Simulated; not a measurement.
# S4GaInCd, PBE: a self-consistent calculation at fixed positions

Program: an electronic-structure code (development build), plane waves with its own PAW datasets. The cell matches entry 1538374 of the Crystallography Open Database, at 1.007 times its volume per atom.

## Input

Lengths are in Å, energies in eV and positions fractional. Keys for the starting density, mixing and convergence are left out.

```yaml
crystal:
  lattice:
    - [3.923584, 0.0, 0.0]
    - [-1.961792, 3.397924, 0.0]
    - [0.0, 0.0, 12.7529]
  atoms:
    - { symbol: S, position: [0.0, 0.0, 0.342] }
    - { symbol: S, position: [0.3333, 0.6667, 0.102] }
    - { symbol: Ga, position: [0.3333, 0.6667, 0.286] }
    - { symbol: In, position: [0.3333, 0.6667, 0.804] }
    - { symbol: Cd, position: [0.0, 0.0, 0.537] }
    - { symbol: S, position: [0.6667, 0.3333, 0.923] }
    - { symbol: S, position: [0.3333, 0.6667, 0.611] }
kpoints:
  mp_grid: { grid: [5, 5, 2], shift: [0.0, 0.0, 0.0] }
magnetization:
  spin_polarized: false
scf:
  occupations: { method: fermi_dirac }
  lower_state_search: "off"
hamiltonian:
  pseudopotentials: { kind: paw }
  xc: pbe
basis:
  ecutwfc: 420
```

## Result

- Free energy: -21244.7702 eV per cell, -3034.9672 eV per atom (its zero depends on the PAW datasets)
- Energy extrapolated to zero smearing: -21244.7039 eV per cell
- Valence electrons: 70
- k-points at the start of the run: 18
- Spin: not polarised

Electrons near each atom are the smooth valence density's integral over a sphere (radii in Å: S 1.32, Ga 1.40, In 1.40, Cd 1.40). The spheres may overlap, only waves up to 11 Å⁻¹ are summed, and the values aren't ionic charges.

| Atom | Electrons |
|---|---|
| S 1 | 5.42 |
| S 2 | 5.02 |
| Ga 3 | 12.09 |
| In 4 | 11.36 |
| Cd 5 | 18.90 |
| S 6 | 5.05 |
| S 7 | 5.50 |

Long-wave Fourier components of the smooth valence density, as the integral over the cell of the density times exp(-iG·r), in electrons:

| h k l | d, Å | Re | Im |
|---|---|---|---|
| 0 0 1 | 12.753 | -15.3 | 2.02 |
| 0 0 2 | 6.376 | 0.08 | 2.82 |
| 0 0 3 | 4.251 | -9.07 | 16.4 |
| 0 1 0 | 3.398 | 4.03 | 18.2 |
| 1 0 0 | 3.398 | 4.03 | -18.2 |
| 1 -1 0 | 3.398 | 4.01 | 18.2 |
| 0 1 1 | 3.283 | -14.6 | -1.07 |
| 0 1 -1 | 3.283 | -19.5 | -2.49 |
| 1 0 1 | 3.283 | -19.5 | 2.49 |
| 1 0 -1 | 3.283 | -14.6 | 1.07 |
| 1 -1 1 | 3.283 | -14.6 | -1.07 |
| 1 -1 -1 | 3.283 | -19.5 | -2.49 |
| 0 0 4 | 3.188 | 7.31 | -28.3 |
| 0 1 2 | 2.999 | 15.5 | -18.8 |

This state isn't known to be the ground state.
